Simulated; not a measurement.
# AgCrSe2, r2SCAN: a self-consistent calculation at fixed positions

Program: an electronic-structure code (development build), plane waves with its own PAW datasets. The cell is a known structure type with other elements put in, at an estimated volume. It was generated, and needn't be a real material.

## Input

Lengths are in Å, energies in eV and positions fractional. Keys for the starting density, mixing and convergence are left out.

```yaml
crystal:
  lattice:
    - [1.83792, 3.183363, 0.0]
    - [-1.83792, 3.183363, 0.0]
    - [0.0, -2.122242, 7.175318]
  atoms:
    - { symbol: Ag, position: [0.156, 0.156, 0.468] }
    - { symbol: Cr, position: [0.0, 0.0, 0.0] }
    - { symbol: Se, position: [0.2713, 0.2713, 0.8139] }
    - { symbol: Se, position: [0.7341, 0.7341, 0.2023] }
kpoints:
  mp_grid: { grid: [6, 6, 3], shift: [0.5, 0.5, 0.0] }
magnetization:
  spin_polarized: false
scf:
  occupations: { method: fermi_dirac }
  lower_state_search: "off"
hamiltonian:
  pseudopotentials: { kind: paw }
  xc: r2scan
basis:
  ecutwfc: 500
```

## Result

- Free energy: -21943.0304 eV per cell, -5485.7576 eV per atom (its zero depends on the PAW datasets)
- Energy extrapolated to zero smearing: -21942.9199 eV per cell
- Valence electrons: 65
- k-points at the start of the run: 33
- Spin: not polarised

Electrons near each atom are the smooth valence density's integral over a sphere (radii in Å: Ag 1.40, Cr 1.40, Se 1.40). The spheres may overlap, only waves up to 11 Å⁻¹ are summed, and the values aren't ionic charges.

| Atom | Electrons |
|---|---|
| Ag 1 | 17.96 |
| Cr 2 | 13.29 |
| Se 3 | 15.17 |
| Se 4 | 15.12 |

Long-wave Fourier components of the smooth valence density, as its integral over the cell times exp(-iG·r), in electrons:

| h k l | d, Å | Re | Im |
|---|---|---|---|
| 0 0 1 | 7.175 | 5.85 | -3.99 |
| 0 0 2 | 3.588 | 4.98 | 7.39 |
| 0 1 0 | 3.149 | 14.3 | -10.8 |
| 1 0 0 | 3.149 | 14.3 | -10.8 |
| 1 1 -1 | 3.149 | 14.3 | 10.8 |
| 0 1 -1 | 3.053 | -16.8 | 11.1 |
| 1 0 -1 | 3.053 | -16.8 | 11.1 |
| 1 1 0 | 3.053 | -16.8 | -11.1 |
| 0 1 1 | 2.740 | 18.6 | 7.07 |
| 1 0 1 | 2.740 | 18.6 | 7.07 |
| 1 1 -2 | 2.740 | 18.6 | -7.07 |
| 0 1 -2 | 2.560 | -0.27 | -11.9 |
| 1 0 -2 | 2.560 | -0.27 | -11.9 |
| 1 1 1 | 2.560 | -0.27 | 11.9 |

This state isn't known to be the ground state.
